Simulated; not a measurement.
# Sr2S2O5, a composed functional: a self-consistent calculation at fixed positions

Program: an electronic-structure code (development build), plane waves with its own PAW datasets. The cell is a crystal's, with a point defect. It was generated, and needn't be a real material.

## Input

Lengths are in Å, energies in eV and positions fractional. Keys for the starting density, mixing and convergence are left out.

```yaml
crystal:
  lattice:
    - [6.499471, -0.071588, 0.054178]
    - [-0.059653, 5.292017, 0.03321]
    - [-1.284232, 0.040315, 4.249182]
  atoms:
    - { symbol: Sr, position: [0.71189, 0.238722, 0.321604] }
    - { symbol: Sr, position: [0.285548, 0.757156, 0.644941] }
    - { symbol: S, position: [0.159113, 0.254051, 0.060412] }
    - { symbol: S, position: [0.845459, 0.745789, 0.945352] }
    - { symbol: O, position: [0.099128, 0.250984, 0.671568] }
    - { symbol: O, position: [0.897485, 0.760622, 0.320862] }
    - { symbol: O, position: [0.339197, 0.483681, 0.176072] }
    - { symbol: O, position: [0.680554, 0.499249, 0.81899] }
    - { symbol: O, position: [0.324507, 0.027954, 0.164294] }
kpoints:
  mp_grid: { grid: [3, 4, 4], shift: [0.5, 0.5, 0.0] }
magnetization:
  spin_polarized: false
scf:
  occupations: { method: fermi_dirac }
  lower_state_search: "off"
hamiltonian:
  pseudopotentials: { kind: paw }
  xc:
    exchange: { pbe: { weight: 1.0, kappa: 0.742, mu: 0.2066 } }
    correlation: pbe
total_charge: -1
basis:
  ecutwfc: 420
```

## Result

- Free energy: -11695.6952 eV per cell, -1299.5217 eV per atom (its zero depends on the PAW datasets)
- Energy extrapolated to zero smearing: -11695.6285 eV per cell
- Valence electrons: 63
- k-points at the start of the run: 24
- Spin: not polarised

Electrons near each atom are the smooth valence density's integral over a sphere (radii in Å: Sr 1.40, S 1.32, O 0.95). The spheres may overlap, only waves up to 11 Å⁻¹ are summed, and the values aren't ionic charges.

| Atom | Electrons |
|---|---|
| Sr 1 | 8.05 |
| Sr 2 | 8.04 |
| S 3 | 7.08 |
| S 4 | 6.45 |
| O 5 | 5.74 |
| O 6 | 5.79 |
| O 7 | 5.77 |
| O 8 | 5.74 |
| O 9 | 5.83 |

Long-wave Fourier components of the smooth valence density, as its integral over the cell times exp(-iG·r), in electrons:

| h k l | d, Å | Re | Im |
|---|---|---|---|
| 1 0 0 | 6.237 | 2.96 | -4.60 |
| 0 1 0 | 5.291 | -4.64 | -1.41 |
| 0 0 1 | 4.260 | 2.90 | -5.26 |
| 1 0 -1 | 4.094 | -3.12 | -3.75 |
| 1 -1 0 | 4.070 | 3.87 | -5.25 |
| 1 1 0 | 3.999 | 1.41 | -3.51 |
| 0 1 1 | 3.338 | -5.83 | -5.74 |
| 0 1 -1 | 3.298 | 1.32 | 3.30 |
| 1 -1 -1 | 3.276 | 11.8 | -3.49 |
| 1 1 -1 | 3.201 | -18.9 | -3.15 |
| 1 0 1 | 3.131 | -2.05 | 1.31 |
| 2 0 0 | 3.118 | -15.3 | 4.30 |
| 2 0 -1 | 2.941 | -14.0 | 0.22 |
| 2 -1 0 | 2.708 | 15.8 | 2.70 |

This state isn't known to be the ground state.
